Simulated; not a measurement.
# Pt2TmSn4V2Fe4, r2SCAN: a self-consistent calculation at fixed positions

Program: an electronic-structure code (development build), plane waves with its own PAW datasets. The cell is a stack of two films. It was generated, and needn't be a real material.

## Input

Lengths are in Å, energies in eV and positions fractional. Keys for the starting density, mixing and convergence are left out.

```yaml
crystal:
  lattice:
    - [4.454822, 0.029555, 0.061539]
    - [-0.029555, -4.345852, 0.031636]
    - [0.16954, -0.087157, 12.307644]
  atoms:
    - { symbol: Pt, position: [0.783867, 0.404813, 0.059078] }
    - { symbol: Pt, position: [0.282254, 0.967039, 0.058933] }
    - { symbol: Tm, position: [0.787924, 0.959931, 0.278808] }
    - { symbol: Sn, position: [0.256204, 0.475913, 0.407475] }
    - { symbol: Sn, position: [0.272026, 0.48642, 0.170868] }
    - { symbol: Sn, position: [0.015326, 0.753642, 0.658899] }
    - { symbol: Sn, position: [0.495114, 0.263389, 0.902956] }
    - { symbol: V, position: [0.498442, 0.237502, 0.669653] }
    - { symbol: V, position: [0.000773, 0.750546, 0.901726] }
    - { symbol: Fe, position: [0.020459, 0.257665, 0.548742] }
    - { symbol: Fe, position: [0.472167, 0.777807, 0.773181] }
    - { symbol: Fe, position: [0.474498, 0.751953, 0.540754] }
    - { symbol: Fe, position: [0.980819, 0.257715, 0.775169] }
kpoints:
  mp_grid: { grid: [4, 4, 2], shift: [0.0, 0.5, 0.0] }
magnetization:
  spin_polarized: false
scf:
  occupations: { method: fermi_dirac }
  lower_state_search: standard
hamiltonian:
  pseudopotentials: { kind: paw }
  xc: r2scan
basis:
  ecutwfc: 500
```

## Result

- Free energy: -85922.5456 eV per cell, -6609.4266 eV per atom (its zero depends on the PAW datasets)
- Energy extrapolated to zero smearing: -85922.1975 eV per cell
- Valence electrons: 205
- k-points at the start of the run: 16
- Spin: not polarised

Electrons near each atom are the smooth valence density's integral over a sphere (radii in Å: Pt 1.40, Tm 1.40, Sn 1.40, V 1.40, Fe 1.40). The spheres may overlap, only waves up to 11 Å⁻¹ are summed, and the values aren't ionic charges.

| Atom | Electrons |
|---|---|
| Pt 1 | 17.19 |
| Pt 2 | 17.25 |
| Tm 3 | 20.74 |
| Sn 4 | 12.63 |
| Sn 5 | 12.57 |
| Sn 6 | 12.65 |
| Sn 7 | 12.67 |
| V 8 | 12.23 |
| V 9 | 12.07 |
| Fe 10 | 15.93 |
| Fe 11 | 15.91 |
| Fe 12 | 15.76 |
| Fe 13 | 15.86 |

Long-wave Fourier components of the smooth valence density, as its integral over the cell times exp(-iG·r), in electrons:

| h k l | d, Å | Re | Im |
|---|---|---|---|
| 0 0 1 | 12.303 | 6.21 | 23.2 |
| 0 0 2 | 6.152 | -3.82 | -18.7 |
| 1 0 0 | 4.453 | 2.82 | -9.11 |
| 0 1 0 | 4.345 | 0.76 | -2.98 |
| 1 0 1 | 4.225 | 4.30 | 2.06 |
| 1 0 -1 | 4.151 | -7.46 | 6.85 |
| 0 1 1 | 4.116 | 4.01 | -7.48 |
| 0 0 3 | 4.101 | -1.60 | -1.84 |
| 0 1 -1 | 4.079 | -0.22 | -3.89 |
| 1 0 2 | 3.656 | -10.3 | -15.9 |
| 0 1 2 | 3.574 | -19.4 | -2.67 |
| 1 0 -2 | 3.561 | 4.57 | -17.2 |
| 0 1 -2 | 3.525 | -11.3 | -8.78 |
| 1 -1 0 | 3.132 | -9.08 | 24.7 |

This state isn't known to be the ground state.
